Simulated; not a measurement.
# F6MgPd, a composed functional: a self-consistent calculation at fixed positions

Program: an electronic-structure code (development build), plane waves with its own PAW datasets. The cell is disordered. It was generated, and needn't be a real material.

## Input

Lengths are in Å, energies in eV and positions fractional. Keys for the starting density, mixing and convergence are left out.

```yaml
crystal:
  lattice:
    - [4.62812, -0.211377, -0.709557]
    - [0.549011, 5.411916, 0.575076]
    - [-0.256148, -0.364852, 3.876698]
  atoms:
    - { symbol: F, position: [0.818942, 0.567464, 0.96791] }
    - { symbol: F, position: [0.12511, 0.372823, 0.59763] }
    - { symbol: F, position: [0.03427, 0.202025, 0.141446] }
    - { symbol: F, position: [0.330016, 0.113042, 0.870824] }
    - { symbol: F, position: [0.229509, 0.546545, 0.017392] }
    - { symbol: F, position: [0.713365, 0.964992, 0.918429] }
    - { symbol: Mg, position: [0.600896, 0.282693, 0.433887] }
    - { symbol: Pd, position: [0.020377, 0.818595, 0.49185] }
kpoints:
  mp_grid: { grid: [4, 4, 5], shift: [0.0, 0.0, 0.0] }
magnetization:
  spin_polarized: false
scf:
  occupations: { method: fermi_dirac }
  lower_state_search: "off"
hamiltonian:
  pseudopotentials: { kind: paw }
  xc: { exchange: r2scan, correlation: pbesol }
basis:
  ecutwfc: 500
```

## Result

- Free energy: -13776.7312 eV per cell, -1722.0914 eV per atom (its zero depends on the PAW datasets)
- Energy extrapolated to zero smearing: -13776.5633 eV per cell
- Valence electrons: 70
- k-points at the start of the run: 42
- Spin: not polarised

Electrons near each atom are the smooth valence density's integral over a sphere (radii in Å: F 0.96, Mg 1.40, Pd 1.40). The spheres may overlap, only waves up to 11 Å⁻¹ are summed, and the values aren't ionic charges.

| Atom | Electrons |
|---|---|
| F 1 | 6.62 |
| F 2 | 6.60 |
| F 3 | 6.59 |
| F 4 | 6.60 |
| F 5 | 6.58 |
| F 6 | 6.60 |
| Mg 7 | 8.35 |
| Pd 8 | 16.60 |

Long-wave Fourier components of the smooth valence density, as its integral over the cell times exp(-iG·r), in electrons:

| h k l | d, Å | Re | Im |
|---|---|---|---|
| 0 1 0 | 5.465 | 1.21 | -3.33 |
| 1 0 0 | 4.578 | 17.6 | -2.77 |
| 0 0 1 | 3.814 | -0.08 | 2.88 |
| 1 1 0 | 3.582 | -4.48 | 15.1 |
| 1 -1 0 | 3.441 | 2.44 | -8.30 |
| 1 0 -1 | 3.292 | -8.92 | 3.72 |
| 0 1 1 | 3.148 | -4.54 | -0.05 |
| 0 1 -1 | 3.108 | 0.23 | -4.26 |
| 1 1 -1 | 2.842 | -12.9 | -0.92 |
| 1 -1 -1 | 2.799 | -0.86 | 15.3 |
| 0 2 0 | 2.733 | -4.41 | 3.45 |
| 1 0 1 | 2.666 | -3.48 | -1.38 |
| 1 1 1 | 2.428 | -14.0 | -21.1 |
| 1 2 0 | 2.389 | -7.92 | 6.45 |

This state isn't known to be the ground state.
